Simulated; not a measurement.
# Cl4Be2, r2SCAN: a self-consistent calculation at fixed positions

Program: an electronic-structure code (development build), plane waves with its own PAW datasets. The cell is a known structure type with other elements put in, then strained and with its atoms displaced. It was generated, and needn't be a real material.

## Input

Lengths are in Å, energies in eV and positions fractional. Keys for the starting density, mixing and convergence are left out.

```yaml
crystal:
  lattice:
    - [-0.069545, 0.038933, 5.268504]
    - [5.156047, -0.01628, -0.069871]
    - [2.597587, 4.922794, -2.632646]
  atoms:
    - { symbol: Cl, position: [0.126835, 0.107416, 0.263746] }
    - { symbol: Cl, position: [0.85947, 0.898396, 0.733073] }
    - { symbol: Cl, position: [0.364651, 0.327441, 0.756217] }
    - { symbol: Cl, position: [0.674675, 0.648052, 0.254449] }
    - { symbol: Be, position: [0.248039, 0.977975, 0.02159] }
    - { symbol: Be, position: [0.749768, 0.007803, 0.020182] }
kpoints:
  mp_grid: { grid: [4, 4, 4], shift: [0.5, 0.5, 0.0] }
magnetization:
  spin_polarized: false
scf:
  occupations: { method: fermi_dirac }
  lower_state_search: "off"
hamiltonian:
  pseudopotentials: { kind: paw }
  xc: r2scan
basis:
  ecutwfc: 500
```

## Result

- Free energy: -4529.3870 eV per cell, -754.8978 eV per atom (its zero depends on the PAW datasets)
- Energy extrapolated to zero smearing: -4529.3870 eV per cell
- Valence electrons: 32
- k-points at the start of the run: 32
- Spin: not polarised

Electrons near each atom are the smooth valence density's integral over a sphere (radii in Å: Cl 1.28, Be 1.31). The spheres may overlap, only waves up to 11 Å⁻¹ are summed, and the values aren't ionic charges.

| Atom | Electrons |
|---|---|
| Cl 1 | 6.24 |
| Cl 2 | 6.20 |
| Cl 3 | 6.25 |
| Cl 4 | 6.27 |
| Be 5 | 1.73 |
| Be 6 | 2.14 |

Long-wave Fourier components of the smooth valence density, as the integral over the cell of the density times exp(-iG·r), in electrons:

| h k l | d, Å | Re | Im |
|---|---|---|---|
| 0 0 1 | 4.950 | 1.21 | -0.20 |
| 1 0 0 | 4.678 | 1.18 | 1.11 |
| 1 0 -1 | 4.622 | -1.59 | 1.04 |
| 0 1 0 | 4.583 | 4.66 | -0.47 |
| 0 1 1 | 4.561 | 3.50 | 0.28 |
| 1 -1 -1 | 3.734 | 0.44 | 0.14 |
| 1 1 0 | 3.636 | -2.75 | 0.24 |
| 1 -1 0 | 3.002 | 13.8 | -0.97 |
| 1 -1 -2 | 2.960 | -13.8 | 0.67 |
| 1 1 1 | 2.938 | -13.0 | 0.30 |
| 1 1 -1 | 2.922 | 12.7 | 0.04 |
| 1 0 1 | 2.815 | 0.12 | -1.06 |
| 0 1 -1 | 2.787 | -1.45 | -0.59 |
| 1 0 -2 | 2.778 | -1.61 | -0.26 |

This state isn't known to be the ground state.
